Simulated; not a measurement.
# TeBe, PBE: a self-consistent calculation at fixed positions

Program: an electronic-structure code (development build), plane waves with its own PAW datasets. The cell is a crystal's, with a point defect. It was generated, and needn't be a real material.

## Input

Lengths are in Å, energies in eV and positions fractional. Keys for the starting density, mixing and convergence are left out.

```yaml
crystal:
  lattice:
    - [-0.010694, 2.727346, 2.769498]
    - [2.744167, -0.005853, 2.764656]
    - [2.736652, 2.714989, 0.001662]
  atoms:
    - { symbol: Te, position: [0.997527, 0.034825, 0.991327] }
    - { symbol: Be, position: [0.249691, 0.179391, 0.271586] }
kpoints:
  mp_grid: { grid: [6, 6, 6], shift: [0.5, 0.0, 0.0] }
magnetization:
  spin_polarized: false
scf:
  occupations: { method: fermi_dirac }
  lower_state_search: "off"
hamiltonian:
  pseudopotentials: { kind: paw }
  xc: pbe
basis:
  ecutwfc: 420
```

## Result

- Free energy: -7072.9379 eV per cell, -3536.4690 eV per atom (its zero depends on the PAW datasets)
- Energy extrapolated to zero smearing: -7072.9379 eV per cell
- Valence electrons: 18
- k-points at the start of the run: 108
- Spin: not polarised

Electrons near each atom are the smooth valence density's integral over a sphere (radii in Å: Te 1.40, Be 1.31). The spheres may overlap, only waves up to 11 Å⁻¹ are summed, and the values aren't ionic charges.

| Atom | Electrons |
|---|---|
| Te 1 | 14.39 |
| Be 2 | 2.20 |

Long-wave Fourier components of the smooth valence density, as its integral over the cell times exp(-iG·r), in electrons:

| h k l | d, Å | Re | Im |
|---|---|---|---|
| 1 0 0 | 3.181 | 9.91 | -0.52 |
| 0 1 0 | 3.173 | 9.91 | -2.74 |
| 1 1 1 | 3.164 | 9.57 | -0.83 |
| 0 0 1 | 3.162 | 9.76 | -0.12 |
| 1 1 0 | 2.766 | 8.17 | -1.97 |
| 0 1 1 | 2.746 | 8.15 | -1.56 |
| 1 0 1 | 2.724 | 8.17 | 0.66 |
| 1 0 -1 | 1.950 | 5.77 | -0.21 |
| 1 2 1 | 1.948 | 5.39 | -2.00 |
| 2 1 1 | 1.943 | 5.64 | -0.74 |
| 1 -1 0 | 1.940 | 5.65 | 1.29 |
| 0 1 -1 | 1.939 | 5.56 | -1.49 |
| 1 1 2 | 1.927 | 5.57 | -0.53 |
| 2 1 0 | 1.667 | 4.42 | -1.02 |

This state isn't known to be the ground state.
